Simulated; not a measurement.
# Be2Sb, PBE with spin-orbit coupling: a self-consistent calculation at fixed positions

Program: an electronic-structure code (development build), plane waves with its own PAW datasets. The cell is a known structure type with other elements put in, then strained and with its atoms displaced. It was generated, and needn't be a real material.

## Input

Lengths are in Å, energies in eV and positions fractional. Keys for the starting density, mixing and convergence are left out.

```yaml
crystal:
  lattice:
    - [-0.038622, 3.00297, 3.073768]
    - [2.824233, 0.085068, 2.950078]
    - [2.859647, 2.914695, 0.049653]
  atoms:
    - { symbol: Be, position: [0.269139, 0.177047, 0.264165] }
    - { symbol: Be, position: [0.68397, 0.797826, 0.798359] }
    - { symbol: Sb, position: [0.942406, 0.913967, 0.045772] }
kpoints:
  mp_grid: { grid: [5, 6, 5], shift: [0.5, 0.0, 0.5] }
magnetization:
  noncollinear: true
  spin_orbit: true
scf:
  occupations: { method: fermi_dirac }
hamiltonian:
  pseudopotentials: { kind: paw_fr }
  xc: pbe
basis:
  ecutwfc: 420
```

## Result

- Free energy: -6670.0077 eV per cell, -2223.3359 eV per atom (its zero depends on the PAW datasets)
- Energy extrapolated to zero smearing: -6669.9822 eV per cell
- Valence electrons: 19
- k-points at the start of the run: 76
- Spin: spinor wavefunctions, with every site's spin moment under 0.01 μB

Electrons near each atom are the smooth valence density's integral over a sphere (radii in Å: Be 1.31, Sb 1.40). The spheres may overlap, only waves up to 11 Å⁻¹ are summed, and the values aren't ionic charges.

| Atom | Electrons |
|---|---|
| Be 1 | 1.84 |
| Be 2 | 1.91 |
| Sb 3 | 13.44 |

Long-wave Fourier components of the smooth valence density, as its integral over the cell times exp(-iG·r), in electrons:

| h k l | d, Å | Re | Im |
|---|---|---|---|
| 1 0 0 | 3.466 | 8.85 | 3.45 |
| 1 1 1 | 3.405 | 7.63 | 5.67 |
| 0 0 1 | 3.333 | 9.44 | -2.78 |
| 0 1 0 | 3.279 | 8.68 | 4.96 |
| 1 1 0 | 2.982 | 4.44 | 6.77 |
| 1 0 1 | 2.913 | 7.70 | 0.72 |
| 0 1 1 | 2.861 | 7.52 | 2.27 |
| 2 1 1 | 2.148 | 3.71 | 5.26 |
| 1 0 -1 | 2.091 | 4.98 | 3.73 |
| 1 -1 0 | 2.041 | 5.91 | -1.00 |
| 1 1 2 | 2.041 | 5.63 | 1.91 |
| 1 2 1 | 2.039 | 2.46 | 5.41 |
| 0 1 -1 | 2.025 | 4.14 | 4.36 |
| 2 1 0 | 1.831 | 1.53 | 4.98 |

This state isn't known to be the ground state.
